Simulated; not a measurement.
# K8Ge4As8, PBE: a self-consistent calculation at fixed positions

Program: an electronic-structure code (development build), plane waves with its own PAW datasets. The cell is a crystal's, with a point defect. It was generated, and needn't be a real material.

## Input

Lengths are in Å, energies in eV and positions fractional. Keys for the starting density, mixing and convergence are left out.

```yaml
crystal:
  lattice:
    - [-6.693734, 3.434427, 10.447882]
    - [0.054475, -7.179213, 0.147897]
    - [6.567662, 3.469195, 3.384882]
  atoms:
    - { symbol: K, position: [0.324664, 0.400581, 0.063665] }
    - { symbol: K, position: [0.811079, 0.893446, 0.570029] }
    - { symbol: K, position: [0.188785, 0.152729, 0.482734] }
    - { symbol: K, position: [0.65379, 0.632031, 0.962478] }
    - { symbol: K, position: [0.079901, 0.7851, 0.824975] }
    - { symbol: K, position: [0.574664, 0.239462, 0.281881] }
    - { symbol: K, position: [0.414343, 0.72444, 0.686448] }
    - { symbol: K, position: [0.929055, 0.254509, 0.232655] }
    - { symbol: Ge, position: [0.377667, 0.868735, 0.386812] }
    - { symbol: Ge, position: [0.872989, 0.386854, 0.855523] }
    - { symbol: Ge, position: [0.120332, 0.604582, 0.126803] }
    - { symbol: As, position: [0.620739, 0.072944, 0.614463] }
    - { symbol: Ge, position: [0.466024, 0.223926, 0.647187] }
    - { symbol: As, position: [0.955658, 0.694854, 0.153244] }
    - { symbol: As, position: [0.055204, 0.305607, 0.802664] }
    - { symbol: As, position: [0.563206, 0.755379, 0.331559] }
    - { symbol: As, position: [0.174466, 0.609144, 0.43484] }
    - { symbol: As, position: [0.704152, 0.1361, 0.881777] }
    - { symbol: As, position: [0.313881, 0.893749, 0.145802] }
    - { symbol: As, position: [0.815649, 0.390364, 0.628736] }
kpoints:
  mp_grid: { grid: [2, 3, 3], shift: [0.5, 0.0, 0.0] }
magnetization:
  spin_polarized: false
scf:
  occupations: { method: gaussian, width: 0.0277 }
  lower_state_search: "off"
hamiltonian:
  pseudopotentials: { kind: paw }
  xc: pbe
basis:
  ecutwfc: 420
```

## Result

- Free energy: -68334.0467 eV per cell, -3416.7023 eV per atom (its zero depends on the PAW datasets)
- Energy extrapolated to zero smearing: -68334.0467 eV per cell
- Valence electrons: 248
- k-points at the start of the run: 9
- Spin: not polarised

Electrons near each atom are the smooth valence density's integral over a sphere (radii in Å: K 1.40, Ge 1.40, As 1.40). The spheres may overlap, only waves up to 11 Å⁻¹ are summed, and the values aren't ionic charges.

| Atom | Electrons |
|---|---|
| K 1 | 7.84 |
| K 2 | 7.88 |
| K 3 | 7.86 |
| K 4 | 7.83 |
| K 5 | 7.84 |
| K 6 | 7.83 |
| K 7 | 7.84 |
| K 8 | 7.81 |
| Ge 9 | 13.02 |
| Ge 10 | 13.44 |
| Ge 11 | 12.90 |
| As 12 | 14.21 |
| Ge 13 | 12.86 |
| As 14 | 14.08 |
| As 15 | 13.99 |
| As 16 | 14.02 |
| As 17 | 13.87 |
| As 18 | 14.19 |
| As 19 | 14.10 |
| As 20 | 14.36 |

Long-wave Fourier components of the smooth valence density, as its integral over the cell times exp(-iG·r), in electrons:

| h k l | d, Å | Re | Im |
|---|---|---|---|
| 1 0 0 | 12.411 | 0.69 | 2.16 |
| 0 0 1 | 7.419 | -9.41 | 4.54 |
| 1 0 -1 | 6.612 | 69.3 | -3.02 |
| 1 -1 0 | 6.348 | -79.3 | 7.66 |
| 0 1 0 | 6.316 | -7.35 | 1.38 |
| 0 1 -1 | 6.265 | -78.9 | 1.72 |
| 2 0 0 | 6.205 | 5.60 | -6.37 |
| 1 0 1 | 6.149 | -7.41 | 9.66 |
| 1 -1 1 | 6.084 | -1.90 | -12.2 |
| 1 1 -1 | 5.204 | 6.44 | -0.91 |
| 2 -1 0 | 5.161 | -10.2 | -3.42 |
| 1 1 0 | 5.109 | -9.70 | -0.56 |
| 2 0 -1 | 4.965 | -0.48 | 6.95 |
| 2 -1 1 | 4.907 | 4.61 | -2.97 |

This state isn't known to be the ground state.
